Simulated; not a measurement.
# Cu4Ge2, a composed functional: a self-consistent calculation at fixed positions

Program: an electronic-structure code (development build), plane waves with its own PAW datasets. The cell is a known structure type with other elements put in, at an estimated volume. It was generated, and needn't be a real material.

## Input

Lengths are in Å, energies in eV and positions fractional. Keys for the starting density, mixing and convergence are left out.

```yaml
crystal:
  lattice:
    - [3.70327, 0.0, 0.0]
    - [0.0, 3.70327, 0.0]
    - [0.0, 0.0, 5.650456]
  atoms:
    - { symbol: Cu, position: [0.0, 0.0, 0.0] }
    - { symbol: Cu, position: [0.5, 0.5, 0.0] }
    - { symbol: Cu, position: [0.0, 0.5, 0.27] }
    - { symbol: Cu, position: [0.5, 0.0, 0.73] }
    - { symbol: Ge, position: [0.0, 0.5, 0.7] }
    - { symbol: Ge, position: [0.5, 0.0, 0.3] }
kpoints:
  mp_grid: { grid: [3, 3, 2], shift: [0, 0, 0] }
magnetization:
  spin_polarized: false
scf:
  occupations: { method: fermi_dirac }
hamiltonian:
  pseudopotentials: { kind: paw }
  xc:
    exchange: hjs_pbesol
    correlation: pbesol
    exx: { coeff: 0.253, omega: 0.219 }
basis:
  ecutwfc: 420
```

## Result

The hybrid ran on the mesh above. Its free energy and density were then corrected to a 5×5×3 mesh, by adding the change that a PBEsol run showed between the two meshes.

- Free energy: -34925.5160 eV per cell, -5820.9193 eV per atom (its zero depends on the PAW datasets)
- Valence electrons: 104
- k-points at the start of the run: 6
- Spin: not polarised

Electrons near each atom are the smooth valence density's integral over a sphere (radii in Å: Cu 1.40, Ge 1.40). The spheres may overlap, only waves up to 11 Å⁻¹ are summed, and the values aren't ionic charges.

| Atom | Electrons |
|---|---|
| Cu 1 | 19.18 |
| Cu 2 | 19.18 |
| Cu 3 | 19.00 |
| Cu 4 | 19.00 |
| Ge 5 | 13.13 |
| Ge 6 | 13.13 |

Long-wave Fourier components of the smooth valence density, as its integral over the cell times exp(-iG·r), in electrons:

| h k l | d, Å | Re | Im |
|---|---|---|---|
| 0 0 1 | 5.651 | 22.9 | 0.00 |
| 0 1 1 | 3.097 | 0.00 | 10.7 |
| 0 1 -1 | 3.097 | 0.00 | -10.7 |
| 1 0 1 | 3.097 | 0.00 | -10.7 |
| 1 0 -1 | 3.097 | 0.00 | 10.7 |
| 0 0 2 | 2.825 | -14.1 | 0.00 |
| 1 1 0 | 2.619 | -17.7 | 0.00 |
| 1 -1 0 | 2.619 | -17.7 | 0.00 |
| 1 1 1 | 2.376 | 34.1 | 0.00 |
| 1 1 -1 | 2.376 | 34.1 | 0.00 |
| 1 -1 1 | 2.376 | 34.1 | 0.00 |
| 1 -1 -1 | 2.376 | 34.1 | 0.00 |
| 0 1 2 | 2.246 | 0.00 | 3.19 |
| 0 1 -2 | 2.246 | 0.00 | -3.19 |

This state isn't known to be the ground state.
